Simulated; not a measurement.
# BO4SbLu, PBE: a self-consistent calculation at fixed positions

Program: an electronic-structure code (development build), plane waves with its own PAW datasets. The cell is a known structure type with other elements put in, at an estimated volume. It was generated, and needn't be a real material.

## Input

Lengths are in Å, energies in eV and positions fractional. Keys for the starting density, mixing and convergence are left out.

```yaml
crystal:
  lattice:
    - [0.0, 4.939618, 0.0]
    - [4.939618, 0.0, 0.0]
    - [2.469809, 2.469809, -3.786243]
  atoms:
    - { symbol: B, position: [0.75, 0.25, 0.5] }
    - { symbol: O, position: [0.4177, 0.3012, 0.7358] }
    - { symbol: O, position: [0.6988, 0.1535, 0.2642] }
    - { symbol: O, position: [0.8465, 0.963, 0.7358] }
    - { symbol: O, position: [0.037, 0.5823, 0.2642] }
    - { symbol: Sb, position: [0.0, 0.0, 0.0] }
    - { symbol: Lu, position: [0.5, 0.5, 0.0] }
kpoints:
  mp_grid: { grid: [4, 4, 5], shift: [0.5, 0.5, 0.5] }
magnetization:
  spin_polarized: false
scf:
  occupations: { method: fermi_dirac }
  lower_state_search: "off"
hamiltonian:
  pseudopotentials: { kind: paw }
  xc: pbe
basis:
  ecutwfc: 420
```

## Result

- Free energy: -23641.4214 eV per cell, -3377.3459 eV per atom (its zero depends on the PAW datasets)
- Energy extrapolated to zero smearing: -23641.3653 eV per cell
- Valence electrons: 67
- k-points at the start of the run: 40
- Spin: not polarised

Electrons near each atom are the smooth valence density's integral over a sphere (radii in Å: B 1.15, O 0.95, Sb 1.40, Lu 1.40). The spheres may overlap, only waves up to 11 Å⁻¹ are summed, and the values aren't ionic charges.

| Atom | Electrons |
|---|---|
| B 1 | 3.57 |
| O 2 | 5.84 |
| O 3 | 5.84 |
| O 4 | 5.84 |
| O 5 | 5.84 |
| Sb 6 | 14.08 |
| Lu 7 | 23.08 |

Long-wave Fourier components of the smooth valence density, as its integral over the cell times exp(-iG·r), in electrons:

| h k l | d, Å | Re | Im |
|---|---|---|---|
| 0 1 0 | 4.137 | -7.19 | -7.12 |
| 0 1 1 | 4.137 | -7.19 | 7.12 |
| 1 0 0 | 4.137 | -7.19 | 7.12 |
| 1 0 1 | 4.137 | -7.19 | -7.12 |
| 0 0 1 | 3.786 | 26.2 | 0.00 |
| 1 1 1 | 3.493 | 24.9 | 0.00 |
| 1 -1 0 | 3.493 | 25.0 | 0.00 |
| 1 1 0 | 2.567 | 24.3 | 13.6 |
| 1 1 2 | 2.567 | 24.3 | -13.6 |
| 1 -1 1 | 2.567 | 24.3 | 13.6 |
| 1 -1 -1 | 2.567 | 24.3 | -13.6 |
| 0 2 1 | 2.470 | 12.3 | 0.00 |
| 2 0 1 | 2.470 | 12.3 | 0.00 |
| 0 1 2 | 2.248 | -8.83 | 2.53 |

This state isn't known to be the ground state.
